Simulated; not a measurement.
# ReTi, PBE: a self-consistent calculation at fixed positions

Program: an electronic-structure code (development build), plane waves with its own PAW datasets. The cell is strained, with displaced atoms. It was generated, and needn't be a real material.

## Input

Lengths are in Å, energies in eV and positions fractional. Keys for the starting density, mixing and convergence are left out.

```yaml
crystal:
  lattice:
    - [3.031918, 0.028828, -0.03142]
    - [0.028828, 3.303527, -0.115221]
    - [-0.03142, -0.115221, 3.150912]
  atoms:
    - { symbol: Re, position: [0.995884, 0.011832, 0.144274] }
    - { symbol: Ti, position: [0.513511, 0.549831, 0.460018] }
kpoints:
  mp_grid: { grid: [6, 6, 6], shift: [0.0, 0.5, 0.0] }
magnetization:
  spin_polarized: false
scf:
  occupations: { method: fermi_dirac }
  lower_state_search: "off"
hamiltonian:
  pseudopotentials: { kind: paw }
  xc: pbe
basis:
  ecutwfc: 420
```

## Result

- Free energy: -13367.2709 eV per cell, -6683.6355 eV per atom (its zero depends on the PAW datasets)
- Energy extrapolated to zero smearing: -13367.2414 eV per cell
- Valence electrons: 27
- k-points at the start of the run: 108
- Spin: not polarised

Electrons near each atom are the smooth valence density's integral over a sphere (radii in Å: Re 1.40, Ti 1.40). The spheres may overlap, only waves up to 11 Å⁻¹ are summed, and the values aren't ionic charges.

| Atom | Electrons |
|---|---|
| Re 1 | 13.88 |
| Ti 2 | 11.56 |

Long-wave Fourier components of the smooth valence density, as its integral over the cell times exp(-iG·r), in electrons:

| h k l | d, Å | Re | Im |
|---|---|---|---|
| 0 1 0 | 3.297 | 1.55 | 1.78 |
| 0 0 1 | 3.144 | -2.09 | -8.82 |
| 1 0 0 | 3.031 | 1.01 | 0.85 |
| 0 1 -1 | 2.361 | 8.96 | 1.30 |
| 1 1 0 | 2.251 | 10.6 | -2.41 |
| 1 -1 0 | 2.212 | 10.6 | 1.76 |
| 1 0 -1 | 2.204 | 8.31 | 2.55 |
| 0 1 1 | 2.199 | 8.40 | -4.79 |
| 1 0 1 | 2.162 | 8.55 | -3.16 |
| 1 1 -1 | 1.887 | -0.91 | 5.72 |
| 1 -1 1 | 1.839 | -1.16 | -4.70 |
| 1 -1 -1 | 1.782 | -2.18 | 3.08 |
| 1 1 1 | 1.778 | -1.99 | -2.29 |
| 0 2 0 | 1.648 | 5.74 | -2.51 |

This state isn't known to be the ground state.
